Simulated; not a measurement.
# Pd8Se8, PBE: a self-consistent calculation at fixed positions

Program: an electronic-structure code (development build), plane waves with its own PAW datasets. The cell is a known structure type with other elements put in, then strained and with its atoms displaced. It was generated, and needn't be a real material.

## Input

Lengths are in Å, energies in eV and positions fractional. Keys for the starting density, mixing and convergence are left out.

```yaml
crystal:
  lattice:
    - [6.839893, 0.013449, -0.012881]
    - [0.013449, 6.839923, 0.045604]
    - [-0.013246, 0.046895, 7.129779]
  atoms:
    - { symbol: Pd, position: [0.013705, 0.019221, 0.236023] }
    - { symbol: Pd, position: [0.036706, 0.951683, 0.72958] }
    - { symbol: Pd, position: [0.488637, 0.999042, 0.001003] }
    - { symbol: Pd, position: [0.009214, 0.474572, 0.49732] }
    - { symbol: Pd, position: [0.269064, 0.453581, 0.071196] }
    - { symbol: Pd, position: [0.521028, 0.275043, 0.462016] }
    - { symbol: Pd, position: [0.756559, 0.558255, 0.969355] }
    - { symbol: Pd, position: [0.429147, 0.722118, 0.518737] }
    - { symbol: Se, position: [0.307717, 0.153396, 0.232021] }
    - { symbol: Se, position: [0.80339, 0.29133, 0.767534] }
    - { symbol: Se, position: [0.719765, 0.847994, 0.194656] }
    - { symbol: Se, position: [0.200235, 0.704874, 0.735685] }
    - { symbol: Se, position: [0.696531, 0.802922, 0.776254] }
    - { symbol: Se, position: [0.157275, 0.676762, 0.279375] }
    - { symbol: Se, position: [0.324392, 0.185023, 0.776732] }
    - { symbol: Se, position: [0.790023, 0.291034, 0.274503] }
kpoints:
  mp_grid: { grid: [3, 3, 3], shift: [0.0, 0.0, 0.5] }
magnetization:
  spin_polarized: false
scf:
  occupations: { method: fermi_dirac }
  lower_state_search: "off"
hamiltonian:
  pseudopotentials: { kind: paw }
  xc: pbe
basis:
  ecutwfc: 420
```

## Result

- Free energy: -99534.8487 eV per cell, -6220.9280 eV per atom (its zero depends on the PAW datasets)
- Energy extrapolated to zero smearing: -99534.7414 eV per cell
- Valence electrons: 272
- k-points at the start of the run: 14
- Spin: not polarised

Electrons near each atom are the smooth valence density's integral over a sphere (radii in Å: Pd 1.40, Se 1.40). The spheres may overlap, only waves up to 11 Å⁻¹ are summed, and the values aren't ionic charges.

| Atom | Electrons |
|---|---|
| Pd 1 | 17.60 |
| Pd 2 | 17.64 |
| Pd 3 | 17.63 |
| Pd 4 | 17.31 |
| Pd 5 | 17.32 |
| Pd 6 | 17.34 |
| Pd 7 | 17.50 |
| Pd 8 | 17.36 |
| Se 9 | 15.57 |
| Se 10 | 14.96 |
| Se 11 | 15.19 |
| Se 12 | 15.77 |
| Se 13 | 15.26 |
| Se 14 | 15.32 |
| Se 15 | 15.05 |
| Se 16 | 15.19 |

Long-wave Fourier components of the smooth valence density, as the integral over the cell of the density times exp(-iG·r), in electrons:

| h k l | d, Å | Re | Im |
|---|---|---|---|
| 0 0 1 | 7.129 | 4.88 | -5.53 |
| 1 0 0 | 6.840 | 1.62 | -8.74 |
| 0 1 0 | 6.839 | 4.94 | 0.69 |
| 0 1 1 | 4.968 | -2.15 | 2.62 |
| 1 0 -1 | 4.945 | -3.77 | 14.9 |
| 1 0 1 | 4.926 | -13.4 | 8.72 |
| 0 1 -1 | 4.903 | 30.7 | 2.50 |
| 1 1 0 | 4.846 | -7.26 | 6.64 |
| 1 -1 0 | 4.827 | -12.2 | -10.4 |
| 1 1 1 | 4.020 | -17.3 | -0.61 |
| 1 -1 -1 | 4.019 | 14.2 | -0.51 |
| 1 1 -1 | 3.995 | -46.9 | -5.12 |
| 1 -1 1 | 3.975 | 31.4 | -3.78 |
| 0 0 2 | 3.565 | -44.0 | -1.73 |

This state isn't known to be the ground state.
